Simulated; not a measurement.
# N6Pr3V2, r2SCAN: a self-consistent calculation at fixed positions

Program: an electronic-structure code (development build), plane waves with its own PAW datasets. The cell is a known structure type with other elements put in, then strained and with its atoms displaced. It was generated, and needn't be a real material.

## Input

Lengths are in Å, energies in eV and positions fractional. Keys for the starting density, mixing and convergence are left out.

```yaml
crystal:
  lattice:
    - [0.066918, 3.938751, -0.007217]
    - [3.974261, 0.066918, -0.041988]
    - [2.12927, 2.021514, -10.13658]
  atoms:
    - { symbol: "N", position: [0.902165, 0.420851, 0.182686] }
    - { symbol: "N", position: [0.422311, 0.908027, 0.172] }
    - { symbol: "N", position: [0.085543, 0.583865, 0.826252] }
    - { symbol: "N", position: [0.593344, 0.108359, 0.829946] }
    - { symbol: Pr, position: [0.997853, 0.013596, 0.001705] }
    - { symbol: V, position: [0.410531, 0.387466, 0.205169] }
    - { symbol: V, position: [0.620269, 0.591333, 0.791636] }
    - { symbol: "N", position: [0.320298, 0.297638, 0.38811] }
    - { symbol: "N", position: [0.685347, 0.677574, 0.61551] }
    - { symbol: Pr, position: [0.814589, 0.823206, 0.359337] }
    - { symbol: Pr, position: [0.191733, 0.186278, 0.637752] }
kpoints:
  mp_grid: { grid: [5, 5, 2], shift: [0.5, 0.0, 0.0] }
magnetization:
  spin_polarized: false
scf:
  occupations: { method: fermi_dirac }
  lower_state_search: standard
hamiltonian:
  pseudopotentials: { kind: paw }
  xc: r2scan
basis:
  ecutwfc: 500
```

## Result

- Free energy: -29001.3919 eV per cell, -2636.4902 eV per atom (its zero depends on the PAW datasets)
- Energy extrapolated to zero smearing: -29000.9386 eV per cell
- Valence electrons: 95
- k-points at the start of the run: 26
- Spin: not polarised

Electrons near each atom are the smooth valence density's integral over a sphere (radii in Å: N 1.02, Pr 1.40, V 1.40). The spheres may overlap, only waves up to 11 Å⁻¹ are summed, and the values aren't ionic charges.

| Atom | Electrons |
|---|---|
| N 1 | 4.89 |
| N 2 | 4.86 |
| N 3 | 4.87 |
| N 4 | 4.87 |
| Pr 5 | 10.33 |
| V 6 | 13.19 |
| V 7 | 13.35 |
| N 8 | 4.82 |
| N 9 | 4.87 |
| Pr 10 | 10.34 |
| Pr 11 | 10.34 |

Long-wave Fourier components of the smooth valence density, as its integral over the cell times exp(-iG·r), in electrons:

| h k l | d, Å | Re | Im |
|---|---|---|---|
| 0 0 1 | 10.110 | 4.82 | -0.27 |
| 0 0 2 | 5.055 | -21.7 | -0.27 |
| 0 1 1 | 3.913 | -3.17 | -2.38 |
| 0 1 0 | 3.882 | -5.09 | -2.37 |
| 1 0 1 | 3.867 | -3.09 | 1.84 |
| 1 0 0 | 3.862 | -5.45 | 2.14 |
| 0 1 2 | 3.454 | 8.81 | 0.28 |
| 1 0 2 | 3.404 | 6.19 | -0.80 |
| 1 0 -1 | 3.395 | 7.10 | -0.33 |
| 0 1 -1 | 3.391 | 6.55 | 1.05 |
| 0 0 3 | 3.370 | -6.01 | 0.32 |
| 0 1 3 | 2.864 | 23.5 | 0.41 |
| 1 1 1 | 2.845 | 24.7 | -0.10 |
| 1 0 3 | 2.825 | 21.9 | -0.86 |

This state isn't known to be the ground state.
